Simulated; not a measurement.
# Br8W2Co2, a composed functional: a self-consistent calculation at fixed positions

Program: an electronic-structure code (development build), plane waves with its own PAW datasets. The cell is a known structure type with other elements put in, at an estimated volume. It was generated, and needn't be a real material.

## Input

Lengths are in Å, energies in eV and positions fractional. Keys for the starting density, mixing and convergence are left out.

```yaml
crystal:
  lattice:
    - [6.40964, 0.0, 0.0]
    - [0.0, 7.806233, 0.0]
    - [0.0, 0.0, 6.796294]
  atoms:
    - { symbol: Br, position: [0.254, 0.3757, 0.3939] }
    - { symbol: Br, position: [0.746, 0.3757, 0.1061] }
    - { symbol: Br, position: [0.746, 0.6243, 0.6061] }
    - { symbol: Br, position: [0.254, 0.6243, 0.8939] }
    - { symbol: W, position: [0.0, 0.1773, 0.25] }
    - { symbol: W, position: [0.0, 0.8227, 0.75] }
    - { symbol: Br, position: [0.2176, 0.108, 0.9321] }
    - { symbol: Br, position: [0.7824, 0.108, 0.5679] }
    - { symbol: Br, position: [0.7824, 0.892, 0.0679] }
    - { symbol: Br, position: [0.2176, 0.892, 0.4321] }
    - { symbol: Co, position: [0.5, 0.6712, 0.25] }
    - { symbol: Co, position: [0.5, 0.3288, 0.75] }
kpoints:
  mp_grid: { grid: [3, 3, 3], shift: [0.5, 0.5, 0.0] }
magnetization:
  spin_polarized: false
scf:
  occupations: { method: gaussian, width: 0.0194 }
  lower_state_search: "off"
hamiltonian:
  pseudopotentials: { kind: paw }
  xc: { exchange: r2scan, correlation: pbesol }
basis:
  ecutwfc: 500
```

## Result

- Free energy: -53479.7263 eV per cell, -4456.6439 eV per atom (its zero depends on the PAW datasets)
- Energy extrapolated to zero smearing: -53479.7240 eV per cell
- Valence electrons: 118
- k-points at the start of the run: 10
- Spin: not polarised

Electrons near each atom are the smooth valence density's integral over a sphere (radii in Å: Br 1.40, W 1.40, Co 1.39). The spheres may overlap, only waves up to 11 Å⁻¹ are summed, and the values aren't ionic charges.

| Atom | Electrons |
|---|---|
| Br 1 | 6.15 |
| Br 2 | 6.15 |
| Br 3 | 6.15 |
| Br 4 | 6.15 |
| W 5 | 12.19 |
| W 6 | 12.19 |
| Br 7 | 6.12 |
| Br 8 | 6.12 |
| Br 9 | 6.12 |
| Br 10 | 6.12 |
| Co 11 | 15.85 |
| Co 12 | 15.85 |

Long-wave Fourier components of the smooth valence density, as its integral over the cell times exp(-iG·r), in electrons:

| h k l | d, Å | Re | Im |
|---|---|---|---|
| 0 1 0 | 7.806 | -2.63 | 0.00 |
| 1 0 0 | 6.410 | -3.54 | 0.00 |
| 0 1 1 | 5.126 | 3.41 | 0.00 |
| 0 1 -1 | 5.126 | -3.41 | 0.00 |
| 1 1 0 | 4.954 | 26.9 | 0.00 |
| 1 -1 0 | 4.954 | 26.9 | 0.00 |
| 1 1 1 | 4.003 | -40.5 | 0.00 |
| 1 1 -1 | 4.003 | 40.4 | 0.00 |
| 1 -1 1 | 4.003 | 40.5 | 0.00 |
| 1 -1 -1 | 4.003 | -40.4 | 0.00 |
| 0 2 0 | 3.903 | -23.1 | 0.00 |
| 0 0 2 | 3.398 | -30.5 | 0.00 |
| 0 2 1 | 3.385 | -20.9 | 0.00 |
| 0 2 -1 | 3.385 | 20.9 | 0.00 |

This state isn't known to be the ground state.
